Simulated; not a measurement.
# Si4Ni4Pr2, PBE: a self-consistent calculation at fixed positions

Program: an electronic-structure code (development build), plane waves with its own PAW datasets. The cell is strained, with displaced atoms. It was generated, and needn't be a real material.

## Input

Lengths are in Å, energies in eV and positions fractional. Keys for the starting density, mixing and convergence are left out.

```yaml
crystal:
  lattice:
    - [-2.080425, 5.878466, 4.825934]
    - [4.034603, 0.005991, -0.060634]
    - [2.092407, 2.129523, -5.035356]
  atoms:
    - { symbol: Si, position: [0.15458, 0.35871, 0.448482] }
    - { symbol: Si, position: [0.694755, 0.34889, 0.950963] }
    - { symbol: Si, position: [0.294363, 0.580464, 0.064067] }
    - { symbol: Si, position: [0.858143, 0.659196, 0.606639] }
    - { symbol: Ni, position: [0.134349, 0.67569, 0.629311] }
    - { symbol: Ni, position: [0.605317, 0.763574, 0.127904] }
    - { symbol: Ni, position: [0.377065, 0.290474, 0.906336] }
    - { symbol: Ni, position: [0.858156, 0.307762, 0.342995] }
    - { symbol: Pr, position: [0.996986, 0.022002, 0.018382] }
    - { symbol: Pr, position: [0.507877, 0.018117, 0.528535] }
kpoints:
  mp_grid: { grid: [3, 5, 4], shift: [0.5, 0.0, 0.0] }
magnetization:
  spin_polarized: false
scf:
  occupations: { method: fermi_dirac }
  lower_state_search: "off"
hamiltonian:
  pseudopotentials: { kind: paw }
  xc: pbe
basis:
  ecutwfc: 420
```

## Result

- Free energy: -39776.3105 eV per cell, -3977.6310 eV per atom (its zero depends on the PAW datasets)
- Energy extrapolated to zero smearing: -39775.8903 eV per cell
- Valence electrons: 114
- k-points at the start of the run: 31
- Spin: not polarised

Electrons near each atom are the smooth valence density's integral over a sphere (radii in Å: Si 1.40, Ni 1.38, Pr 1.40). The spheres may overlap, only waves up to 11 Å⁻¹ are summed, and the values aren't ionic charges.

| Atom | Electrons |
|---|---|
| Si 1 | 3.97 |
| Si 2 | 3.83 |
| Si 3 | 3.85 |
| Si 4 | 3.64 |
| Ni 5 | 18.31 |
| Ni 6 | 17.79 |
| Ni 7 | 17.94 |
| Ni 8 | 18.04 |
| Pr 9 | 10.54 |
| Pr 10 | 10.42 |

Long-wave Fourier components of the smooth valence density, as its integral over the cell times exp(-iG·r), in electrons:

| h k l | d, Å | Re | Im |
|---|---|---|---|
| 1 0 0 | 7.288 | -1.70 | -0.37 |
| 0 0 1 | 5.222 | 5.21 | -3.27 |
| 1 0 -1 | 4.946 | -46.1 | -0.80 |
| 1 0 1 | 3.776 | 10.2 | -0.77 |
| 1 -1 -1 | 3.774 | 23.4 | 3.44 |
| 0 1 0 | 3.697 | -4.77 | -2.55 |
| 2 0 0 | 3.644 | 9.63 | -0.34 |
| 0 1 1 | 3.577 | 1.63 | -6.69 |
| 1 -1 0 | 3.539 | -7.98 | 6.46 |
| 2 0 -1 | 3.477 | 0.65 | 5.84 |
| 2 -1 -1 | 3.163 | 7.14 | -10.3 |
| 1 1 0 | 3.099 | -4.57 | 3.83 |
| 1 1 1 | 2.843 | -37.7 | -1.47 |
| 2 -1 0 | 2.837 | -34.1 | -6.63 |

This state isn't known to be the ground state.
